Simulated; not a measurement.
# Gd2Ga4, r2SCAN: a self-consistent calculation at fixed positions

Program: an electronic-structure code (development build), plane waves with its own PAW datasets. The cell is a slab in vacuum. It was generated, and needn't be a real material.

## Input

Lengths are in Å, energies in eV and positions fractional. Keys for the starting density, mixing and convergence are left out.

```yaml
crystal:
  lattice:
    - [6.076438, 0.0, 0.0]
    - [1.477783, 5.589196, 0.0]
    - [0.0, 0.0, 14.255228]
  atoms:
    - { symbol: Gd, position: [0.899477, 0.922851, 0.031529] }
    - { symbol: Gd, position: [0.48485, 0.482252, 0.160664] }
    - { symbol: Ga, position: [0.390083, 0.044644, 0.095172] }
    - { symbol: Ga, position: [0.954079, 0.609204, 0.226758] }
    - { symbol: Ga, position: [0.041004, 0.397765, 0.097456] }
    - { symbol: Ga, position: [0.681621, 0.979924, 0.227372] }
kpoints:
  mp_grid: { grid: [3, 3, 1], shift: [0.5, 0.5, 0.0] }
magnetization:
  spin_polarized: false
scf:
  occupations: { method: cold, width: 0.0658 }
hamiltonian:
  pseudopotentials: { kind: paw }
  xc: r2scan
basis:
  ecutwfc: 500
```

## Result

- Free energy: -33835.8780 eV per cell, -5639.3130 eV per atom (its zero depends on the PAW datasets)
- Energy extrapolated to zero smearing: -33835.8809 eV per cell
- Valence electrons: 88
- k-points at the start of the run: 5
- Spin: not polarised

Electrons near each atom are the smooth valence density's integral over a sphere (radii in Å: Gd 1.40, Ga 1.40). The spheres may overlap, only waves up to 11 Å⁻¹ are summed, and the values aren't ionic charges.

| Atom | Electrons |
|---|---|
| Gd 1 | 15.80 |
| Gd 2 | 15.79 |
| Ga 3 | 12.04 |
| Ga 4 | 12.16 |
| Ga 5 | 12.22 |
| Ga 6 | 12.01 |

Long-wave Fourier components of the smooth valence density, as its integral over the cell times exp(-iG·r), in electrons:

| h k l | d, Å | Re | Im |
|---|---|---|---|
| 0 0 1 | 14.255 | 50.9 | -58.1 |
| 0 0 2 | 7.128 | -6.73 | -50.2 |
| 1 0 0 | 5.875 | 5.73 | 10.9 |
| 0 1 0 | 5.589 | 2.72 | 3.75 |
| 1 0 1 | 5.431 | 14.7 | 3.56 |
| 1 0 -1 | 5.431 | -1.92 | -1.15 |
| 0 1 1 | 5.204 | 9.47 | 4.92 |
| 0 1 -1 | 5.204 | 3.91 | -7.35 |
| 0 0 3 | 4.752 | -17.0 | -11.2 |
| 1 1 0 | 4.692 | -16.8 | 20.3 |
| 1 0 2 | 4.533 | 7.47 | -3.85 |
| 1 0 -2 | 4.533 | 14.2 | -12.1 |
| 1 1 1 | 4.457 | 7.39 | 22.9 |
| 1 1 -1 | 4.457 | -19.2 | -6.08 |

This state isn't known to be the ground state.
